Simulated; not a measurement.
# Li4Zn2Sn2Se8, a composed functional: a self-consistent calculation at fixed positions

Program: an electronic-structure code (development build), plane waves with its own PAW datasets. The cell is strained, with displaced atoms. It was generated, and needn't be a real material.

## Input

Lengths are in Å, energies in eV and positions fractional. Keys for the starting density, mixing and convergence are left out.

```yaml
crystal:
  lattice:
    - [6.726502, 0.073595, 0.140151]
    - [0.077399, 7.394751, -0.26355]
    - [0.1672, -0.312106, 8.153262]
  atoms:
    - { symbol: Li, position: [0.367081, 0.155453, 0.349385] }
    - { symbol: Li, position: [0.877459, 0.829783, 0.852034] }
    - { symbol: Li, position: [0.380638, 0.664586, 0.102726] }
    - { symbol: Li, position: [0.86282, 0.330295, 0.598656] }
    - { symbol: Zn, position: [0.364492, 0.677789, 0.612975] }
    - { symbol: Zn, position: [0.860919, 0.323578, 0.108063] }
    - { symbol: Sn, position: [0.874845, 0.826501, 0.354102] }
    - { symbol: Sn, position: [0.368986, 0.174055, 0.852069] }
    - { symbol: Se, position: [0.509429, 0.818436, 0.357341] }
    - { symbol: Se, position: [0.988177, 0.184714, 0.856741] }
    - { symbol: Se, position: [0.493953, 0.342247, 0.616635] }
    - { symbol: Se, position: [0.997557, 0.656225, 0.11096] }
    - { symbol: Se, position: [0.482343, 0.836672, 0.854642] }
    - { symbol: Se, position: [0.982365, 0.170474, 0.348967] }
    - { symbol: Se, position: [0.992258, 0.665082, 0.608038] }
    - { symbol: Se, position: [0.495227, 0.331509, 0.105406] }
kpoints:
  mp_grid: { grid: [3, 3, 3], shift: [0.0, 0.5, 0.0] }
magnetization:
  spin_polarized: false
scf:
  occupations: { method: fermi_dirac }
  lower_state_search: "off"
hamiltonian:
  pseudopotentials: { kind: paw }
  xc: { exchange: r2scan, correlation: pbesol }
basis:
  ecutwfc: 500
```

## Result

- Free energy: -63466.8941 eV per cell, -3966.6809 eV per atom (its zero depends on the PAW datasets)
- Energy extrapolated to zero smearing: -63466.8941 eV per cell
- Valence electrons: 192
- k-points at the start of the run: 14
- Spin: not polarised

Electrons near each atom are the smooth valence density's integral over a sphere (radii in Å: Li 1.40, Zn 1.40, Sn 1.40, Se 1.40). The spheres may overlap, only waves up to 11 Å⁻¹ are summed, and the values aren't ionic charges.

| Atom | Electrons |
|---|---|
| Li 1 | 2.64 |
| Li 2 | 2.72 |
| Li 3 | 2.78 |
| Li 4 | 2.85 |
| Zn 5 | 11.18 |
| Zn 6 | 11.24 |
| Sn 7 | 12.30 |
| Sn 8 | 12.25 |
| Se 9 | 15.18 |
| Se 10 | 15.16 |
| Se 11 | 15.14 |
| Se 12 | 15.20 |
| Se 13 | 15.13 |
| Se 14 | 15.11 |
| Se 15 | 15.12 |
| Se 16 | 15.18 |

Long-wave Fourier components of the smooth valence density, as the integral over the cell of the density times exp(-iG·r), in electrons:

| h k l | d, Å | Re | Im |
|---|---|---|---|
| 0 0 1 | 8.132 | 0.96 | 0.60 |
| 0 1 0 | 7.378 | -2.58 | -0.61 |
| 1 0 0 | 6.721 | 0.05 | 1.85 |
| 0 1 -1 | 5.678 | -4.21 | -23.4 |
| 1 0 1 | 5.292 | 20.6 | -18.3 |
| 0 1 1 | 5.272 | 3.73 | -23.8 |
| 1 0 -1 | 5.075 | -19.7 | 17.3 |
| 1 1 0 | 5.028 | 0.36 | -0.24 |
| 1 -1 0 | 4.911 | -2.19 | 0.84 |
| 1 -1 1 | 4.362 | -6.52 | -10.7 |
| 1 1 -1 | 4.313 | -7.95 | -6.51 |
| 1 1 1 | 4.241 | -5.06 | -8.59 |
| 0 0 2 | 4.066 | -5.59 | -0.74 |
| 1 -1 -1 | 4.061 | -11.5 | -4.99 |

This state isn't known to be the ground state.
